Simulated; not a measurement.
# HfO2, BLYP: a self-consistent calculation at fixed positions

Program: an electronic-structure code (development build), plane waves with its own PAW datasets. The cell matches entry 9009016 of the Crystallography Open Database, at 0.989 times its volume per atom.

## Input

Lengths are in Å, energies in eV and positions fractional. Keys for the starting density, mixing and convergence are left out.

```yaml
crystal:
  lattice:
    - [0.0, 2.548293, 2.548293]
    - [2.548293, 0.0, 2.548293]
    - [2.548293, 2.548293, 0.0]
  atoms:
    - { symbol: Hf, position: [0.0, 0.0, 0.0] }
    - { symbol: O, position: [0.25, 0.25, 0.25] }
    - { symbol: O, position: [0.75, 0.75, 0.75] }
kpoints:
  mp_grid: { grid: [6, 6, 6], shift: [0.0, 0.0, 0.0] }
magnetization:
  spin_polarized: false
scf:
  occupations: { method: gaussian, width: 0.0379 }
  lower_state_search: "off"
hamiltonian:
  pseudopotentials: { kind: paw }
  xc: blyp
basis:
  ecutwfc: 420
```

## Result

- Free energy: -16889.2684 eV per cell, -5629.7561 eV per atom (its zero depends on the PAW datasets)
- Energy extrapolated to zero smearing: -16889.2684 eV per cell
- Valence electrons: 38
- k-points at the start of the run: 16
- Spin: not polarised

Electrons near each atom are the smooth valence density's integral over a sphere (radii in Å: Hf 1.40, O 0.95). The spheres may overlap, only waves up to 11 Å⁻¹ are summed, and the values aren't ionic charges.

| Atom | Electrons |
|---|---|
| Hf 1 | 24.08 |
| O 2 | 5.83 |
| O 3 | 5.83 |

Long-wave Fourier components of the smooth valence density, as its integral over the cell times exp(-iG·r), in electrons:

| h k l | d, Å | Re | Im |
|---|---|---|---|
| 0 1 0 | 2.942 | 17.1 | 0.00 |
| 1 0 0 | 2.942 | 17.1 | 0.00 |
| 0 0 1 | 2.942 | 17.1 | 0.00 |
| 1 1 1 | 2.942 | 17.1 | 0.00 |
| 1 1 0 | 2.548 | 7.28 | 0.00 |
| 0 1 1 | 2.548 | 7.28 | 0.00 |
| 1 0 1 | 2.548 | 7.28 | 0.00 |
| 1 -1 0 | 1.802 | 15.9 | 0.00 |
| 0 1 -1 | 1.802 | 15.9 | 0.00 |
| 1 0 -1 | 1.802 | 15.9 | 0.00 |
| 1 1 2 | 1.802 | 15.9 | 0.00 |
| 1 2 1 | 1.802 | 15.9 | 0.00 |
| 2 1 1 | 1.802 | 15.9 | 0.00 |
| 0 1 2 | 1.537 | 8.19 | 0.00 |

This state isn't known to be the ground state.
